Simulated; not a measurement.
# BaF6Cr, r2SCAN: a self-consistent calculation at fixed positions

Program: an electronic-structure code (development build), plane waves with its own PAW datasets. The cell matches entry 1525278 of the Crystallography Open Database, at 1.018 times its volume per atom.

## Input

Lengths are in Å, energies in eV and positions fractional. Keys for the starting density, mixing and convergence are left out.

```yaml
crystal:
  lattice:
    - [3.68544, 2.127788, 2.392921]
    - [-3.68544, 2.127788, 2.392921]
    - [0.0, -4.255576, 2.392921]
  atoms:
    - { symbol: Ba, position: [0.5, 0.5, 0.5] }
    - { symbol: F, position: [0.26, 0.897, 0.26] }
    - { symbol: F, position: [0.26, 0.26, 0.897] }
    - { symbol: F, position: [0.897, 0.26, 0.26] }
    - { symbol: F, position: [0.74, 0.103, 0.74] }
    - { symbol: F, position: [0.103, 0.74, 0.74] }
    - { symbol: F, position: [0.74, 0.74, 0.103] }
    - { symbol: Cr, position: [0.0, 0.0, 0.0] }
kpoints:
  mp_grid: { grid: [4, 4, 4], shift: [0.5, 0.5, 0.5] }
magnetization:
  spin_polarized: false
scf:
  occupations: { method: cold, width: 0.11 }
  lower_state_search: "off"
hamiltonian:
  pseudopotentials: { kind: paw }
  xc: r2scan
basis:
  ecutwfc: 500
```

## Result

- Free energy: -14213.5685 eV per cell, -1776.6961 eV per atom (its zero depends on the PAW datasets)
- Energy extrapolated to zero smearing: -14213.5470 eV per cell
- Valence electrons: 66
- k-points at the start of the run: 10
- Spin: not polarised

Electrons near each atom are the smooth valence density's integral over a sphere (radii in Å: Ba 1.40, F 0.96, Cr 1.40). The spheres may overlap, only waves up to 11 Å⁻¹ are summed, and the values aren't ionic charges.

| Atom | Electrons |
|---|---|
| Ba 1 | 7.28 |
| F 2 | 6.74 |
| F 3 | 6.74 |
| F 4 | 6.74 |
| F 5 | 6.74 |
| F 6 | 6.74 |
| F 7 | 6.74 |
| Cr 8 | 15.06 |

Long-wave Fourier components of the smooth valence density, as its integral over the cell times exp(-iG·r), in electrons:

| h k l | d, Å | Re | Im |
|---|---|---|---|
| 0 0 1 | 4.770 | 13.9 | 0.00 |
| 0 1 0 | 4.770 | 13.9 | 0.00 |
| 1 0 0 | 4.770 | 13.9 | 0.00 |
| 1 -1 0 | 3.685 | 11.2 | 0.00 |
| 0 1 -1 | 3.685 | 11.2 | 0.00 |
| 1 0 -1 | 3.685 | 11.2 | 0.00 |
| 0 1 1 | 3.129 | 14.2 | 0.00 |
| 1 0 1 | 3.129 | 14.2 | 0.00 |
| 1 1 0 | 3.129 | 14.2 | 0.00 |
| 1 1 -1 | 2.916 | 15.2 | 0.00 |
| 1 -1 1 | 2.916 | 15.2 | 0.00 |
| 1 -1 -1 | 2.916 | 15.2 | 0.00 |
| 1 1 1 | 2.393 | -19.0 | 0.00 |
| 0 0 2 | 2.385 | -6.43 | 0.00 |

This state isn't known to be the ground state.
